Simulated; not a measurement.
# Br10Nb2, r2SCAN +U: a self-consistent calculation at fixed positions

Program: an electronic-structure code (development build), plane waves with its own PAW datasets. The cell is a crystal's, with a point defect. It was generated, and needn't be a real material.

## Input

Lengths are in Å, energies in eV and positions fractional. Keys for the starting density, mixing and convergence are left out.

```yaml
crystal:
  lattice:
    - [6.526772, -0.053235, 0.074749]
    - [-3.183329, 6.269973, -0.010699]
    - [-0.018263, -3.447559, 9.467025]
  atoms:
    - { symbol: Br, position: [0.873863, 0.744108, 0.276033] }
    - { symbol: Nb, position: [0.119945, 0.213992, 0.721602] }
    - { symbol: Br, position: [0.250069, 0.184015, 0.463017] }
    - { symbol: Br, position: [0.780025, 0.80669, 0.552747] }
    - { symbol: Br, position: [0.118681, 0.607777, 0.349538] }
    - { symbol: Nb, position: [0.889564, 0.370773, 0.641819] }
    - { symbol: Br, position: [0.670134, 0.000191, 0.262241] }
    - { symbol: Br, position: [0.298783, 0.000237, 0.741066] }
    - { symbol: Br, position: [0.570825, 0.439329, 0.18039] }
    - { symbol: Br, position: [0.434234, 0.553858, 0.816881] }
    - { symbol: Br, position: [0.097254, 0.803232, 0.065406] }
    - { symbol: Br, position: [0.916136, 0.180105, 0.935332] }
kpoints:
  mp_grid: { grid: [3, 3, 2], shift: [0.0, 0.0, 0.0] }
magnetization:
  spin_polarized: false
scf:
  occupations: { method: fermi_dirac }
  lower_state_search: "off"
hamiltonian:
  pseudopotentials: { kind: paw }
  xc: r2scan
  hubbard:
    projectors: all-electron-ortho-atomic
    sites: [{ species: Nb, l: d, u: 2.69, j: 0.65 }]
basis:
  ecutwfc: 500
```

## Result

- Free energy: -37048.1198 eV per cell, -3087.3433 eV per atom (its zero depends on the PAW datasets)
- Energy extrapolated to zero smearing: -37047.9998 eV per cell
- Valence electrons: 96
- k-points at the start of the run: 10
- Spin: not polarised

Electrons near each atom are the smooth valence density's integral over a sphere (radii in Å: Br 1.40, Nb 1.40). The spheres may overlap, only waves up to 11 Å⁻¹ are summed, and the values aren't ionic charges.

| Atom | Electrons |
|---|---|
| Br 1 | 6.32 |
| Nb 2 | 11.67 |
| Br 3 | 6.08 |
| Br 4 | 6.11 |
| Br 5 | 6.02 |
| Nb 6 | 11.03 |
| Br 7 | 5.97 |
| Br 8 | 6.21 |
| Br 9 | 6.24 |
| Br 10 | 6.28 |
| Br 11 | 6.00 |
| Br 12 | 6.07 |

Eigenvalues of the Hubbard occupation matrices (for one spin):

- Nb 2 4d: 0.27 0.37 0.40 0.42 0.49
- Nb 6 4d: 0.05 0.07 0.26 0.68 0.82

Long-wave Fourier components of the smooth valence density, as the integral over the cell of the density times exp(-iG·r), in electrons:

| h k l | d, Å | Re | Im |
|---|---|---|---|
| 0 0 1 | 9.481 | -10.4 | 10.2 |
| 0 1 -1 | 5.982 | -20.5 | 3.26 |
| 0 1 0 | 5.876 | 0.08 | -8.94 |
| 1 0 0 | 5.728 | 19.5 | -1.38 |
| 1 -1 0 | 5.684 | 8.26 | 2.14 |
| 1 -1 1 | 5.303 | -12.6 | 3.58 |
| 1 0 -1 | 5.271 | -16.2 | -9.27 |
| 0 0 2 | 4.740 | -17.8 | -7.26 |
| 1 0 1 | 4.602 | 5.01 | 6.22 |
| 1 -1 -1 | 4.535 | 10.0 | -3.75 |
| 0 1 -2 | 4.509 | 7.66 | 2.51 |
| 0 1 1 | 4.375 | 20.0 | 3.83 |
| 1 -1 2 | 4.003 | -7.85 | -0.57 |
| 1 0 -2 | 3.961 | -4.85 | 7.68 |

This state isn't known to be the ground state.
